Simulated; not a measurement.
# CeZr2Ge2, r2SCAN: a self-consistent calculation at fixed positions

Program: an electronic-structure code (development build), plane waves with its own PAW datasets. The cell is a known structure type with other elements put in, at an estimated volume. It was generated, and needn't be a real material.

## Input

Lengths are in Å, energies in eV and positions fractional. Keys for the starting density, mixing and convergence are left out.

```yaml
crystal:
  lattice:
    - [4.348452, 0.0, 0.0]
    - [-2.174226, 3.765875, 0.0]
    - [0.0, 0.0, 7.473248]
  atoms:
    - { symbol: Ce, position: [0.0, 0.0, 0.0] }
    - { symbol: Zr, position: [0.3333, 0.6667, 0.6293] }
    - { symbol: Zr, position: [0.6667, 0.3333, 0.3707] }
    - { symbol: Ge, position: [0.3333, 0.6667, 0.26217] }
    - { symbol: Ge, position: [0.6667, 0.3333, 0.73783] }
kpoints:
  mp_grid: { grid: [5, 5, 3], shift: [0.0, 0.0, 0.5] }
magnetization:
  spin_polarized: false
scf:
  occupations: { method: fermi_dirac }
  lower_state_search: "off"
hamiltonian:
  pseudopotentials: { kind: paw }
  xc: r2scan
basis:
  ecutwfc: 500
```

## Result

- Free energy: -23588.1033 eV per cell, -4717.6207 eV per atom (its zero depends on the PAW datasets)
- Energy extrapolated to zero smearing: -23587.9456 eV per cell
- Valence electrons: 64
- k-points at the start of the run: 24
- Spin: not polarised

Electrons near each atom are the smooth valence density's integral over a sphere (radii in Å: Ce 1.40, Zr 1.40, Ge 1.40). The spheres may overlap, only waves up to 11 Å⁻¹ are summed, and the values aren't ionic charges.

| Atom | Electrons |
|---|---|
| Ce 1 | 9.25 |
| Zr 2 | 10.09 |
| Zr 3 | 10.09 |
| Ge 4 | 13.38 |
| Ge 5 | 13.38 |

Long-wave Fourier components of the smooth valence density, as its integral over the cell times exp(-iG·r), in electrons:

| h k l | d, Å | Re | Im |
|---|---|---|---|
| 0 0 1 | 7.473 | -6.43 | 0.00 |
| 0 1 0 | 3.766 | -12.1 | 0.00 |
| 1 0 0 | 3.766 | -12.1 | 0.00 |
| 1 -1 0 | 3.766 | -12.2 | 0.00 |
| 0 0 2 | 3.737 | -16.2 | 0.00 |
| 0 1 1 | 3.363 | 20.3 | 0.00 |
| 0 1 -1 | 3.363 | 1.15 | 0.00 |
| 1 0 1 | 3.363 | 1.15 | 0.00 |
| 1 0 -1 | 3.363 | 20.3 | 0.00 |
| 1 -1 1 | 3.363 | 20.3 | 0.00 |
| 1 -1 -1 | 3.363 | 1.16 | 0.00 |
| 0 1 2 | 2.652 | 19.0 | 0.00 |
| 0 1 -2 | 2.652 | 6.42 | 0.00 |
| 1 0 2 | 2.652 | 6.42 | 0.00 |

This state isn't known to be the ground state.
